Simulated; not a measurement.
# CoSe3SnY2, r2SCANh: a self-consistent calculation at fixed positions

Program: an electronic-structure code (development build), plane waves with its own PAW datasets. The cell is a crystal's, with a point defect. It was generated, and needn't be a real material.

## Input

Lengths are in Å, energies in eV and positions fractional. Keys for the starting density, mixing and convergence are left out.

```yaml
crystal:
  lattice:
    - [-0.031949, 5.942357, 0.035252]
    - [5.971782, -0.031949, 0.041774]
    - [2.928218, 2.920015, -5.999688]
  atoms:
    - { symbol: Co, position: [0.994849, 0.998884, 0.002616] }
    - { symbol: Se, position: [0.365202, 0.371904, 0.74825] }
    - { symbol: Se, position: [0.626979, 0.106249, 0.265212] }
    - { symbol: Se, position: [0.12065, 0.613578, 0.264161] }
    - { symbol: Sn, position: [0.508989, 0.510726, 0.989354] }
    - { symbol: "Y", position: [0.735138, 0.235522, 0.534149] }
    - { symbol: "Y", position: [0.252579, 0.737604, 0.506886] }
kpoints:
  mp_grid: { grid: [2, 2, 2], shift: [0, 0, 0] }
magnetization:
  spin_polarized: false
scf:
  occupations: { method: fermi_dirac }
hamiltonian:
  pseudopotentials: { kind: paw }
  xc: r2scanh
basis:
  ecutwfc: 500
```

## Result

The hybrid ran on the mesh above. Its free energy and density were then corrected to a 4×4×3 mesh, by adding the change that an r2SCAN run showed between the two meshes.

- Free energy: -35322.6334 eV per cell, -5046.0905 eV per atom (its zero depends on the PAW datasets)
- Valence electrons: 101
- k-points at the start of the run: 8
- Spin: not polarised

Electrons near each atom are the smooth valence density's integral over a sphere (radii in Å: Co 1.39, Se 1.40, Sn 1.40, Y 1.40). The spheres may overlap, only waves up to 11 Å⁻¹ are summed, and the values aren't ionic charges.

| Atom | Electrons |
|---|---|
| Co 1 | 16.13 |
| Se 2 | 15.41 |
| Se 3 | 15.27 |
| Se 4 | 15.30 |
| Sn 5 | 12.17 |
| Y 6 | 8.94 |
| Y 7 | 9.05 |

Long-wave Fourier components of the smooth valence density, as its integral over the cell times exp(-iG·r), in electrons:

| h k l | d, Å | Re | Im |
|---|---|---|---|
| 0 0 1 | 6.037 | 7.53 | -11.5 |
| 0 1 0 | 5.382 | -5.24 | -8.68 |
| 1 0 0 | 5.356 | -5.84 | -8.95 |
| 0 1 1 | 5.323 | 15.8 | -10.1 |
| 1 0 1 | 5.306 | 14.5 | -9.37 |
| 1 -1 0 | 4.235 | -2.35 | 3.98 |
| 1 1 1 | 4.189 | 23.6 | -1.15 |
| 1 1 0 | 3.471 | 30.9 | 36.4 |
| 1 -1 1 | 3.469 | 38.1 | 34.3 |
| 1 -1 -1 | 3.465 | 35.0 | -34.9 |
| 1 1 2 | 3.413 | 33.2 | -36.8 |
| 0 1 -1 | 3.359 | -5.23 | 9.82 |
| 1 0 -1 | 3.351 | -2.67 | 10.2 |
| 0 1 2 | 3.316 | 9.96 | 7.77 |

This state isn't known to be the ground state.
